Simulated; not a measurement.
# EuS2Rb, r2SCAN: a self-consistent calculation at fixed positions

Program: an electronic-structure code (development build), plane waves with its own PAW datasets. The cell is strained, with displaced atoms. It was generated, and needn't be a real material.

## Input

Lengths are in Å, energies in eV and positions fractional. Keys for the starting density, mixing and convergence are left out.

```yaml
crystal:
  lattice:
    - [2.079247, 3.623757, 0.02072]
    - [-2.029543, 3.59506, 0.062848]
    - [-2.124016, 1.278007, 7.705214]
  atoms:
    - { symbol: Eu, position: [0.51307, 0.014706, 0.493572], spin: -2.1 }
    - { symbol: S, position: [0.212499, 0.558665, 0.683911] }
    - { symbol: S, position: [0.770137, 0.458078, 0.31099] }
    - { symbol: Rb, position: [0.003995, 0.978302, 0.002787] }
kpoints:
  mp_grid: { grid: [5, 5, 3], shift: [0.5, 0.5, 0.5] }
magnetization:
  spin_polarized: true
scf:
  occupations: { method: fermi_dirac }
  lower_state_search: "off"
hamiltonian:
  pseudopotentials: { kind: paw }
  xc: r2scan
basis:
  ecutwfc: 500
```

## Result

- Free energy: -13877.0899 eV per cell, -3469.2725 eV per atom (its zero depends on the PAW datasets)
- Valence electrons: 38
- Spin: collinear
- Total spin moment of the cell: about -6.0 μB

Electrons near each atom are the smooth valence density's integral over a sphere (radii in Å: Eu 1.40, S 1.32, Rb 1.40). The spheres may overlap, only waves up to 11 Å⁻¹ are summed, and the values aren't ionic charges. The spin moments are the program's own, from other spheres that don't overlap.

| Atom | Electrons | Spin moment, μB |
|---|---|---|
| Eu 1 | 14.72 | -6.27 |
| S 2 | 5.37 | 0.17 |
| S 3 | 5.40 | 0.15 |
| Rb 4 | 7.47 | 0.01 |

Long-wave Fourier components of the smooth valence density, as its integral over the cell times exp(-iG·r), in electrons:

| h k l | d, Å | Re | Im |
|---|---|---|---|
| 0 0 1 | 7.667 | -11.7 | -0.81 |
| 0 0 2 | 3.834 | 11.5 | 0.57 |
| 1 1 0 | 3.552 | -4.80 | 2.46 |
| 1 0 0 | 3.546 | -4.58 | 0.85 |
| 0 1 1 | 3.522 | -5.30 | 1.15 |
| 1 1 1 | 3.466 | 9.09 | -1.11 |
| 1 0 -1 | 3.435 | 9.03 | -1.61 |
| 0 1 0 | 3.363 | 9.12 | 0.00 |
| 0 1 2 | 3.060 | 19.0 | 0.22 |
| 1 0 1 | 3.038 | 18.6 | -0.25 |
| 1 1 -1 | 3.025 | 18.4 | -1.58 |
| 1 1 2 | 2.872 | -2.25 | 1.29 |
| 1 0 -2 | 2.840 | -2.36 | 1.60 |
| 0 1 -1 | 2.771 | -2.16 | 1.55 |

This state isn't known to be the ground state.
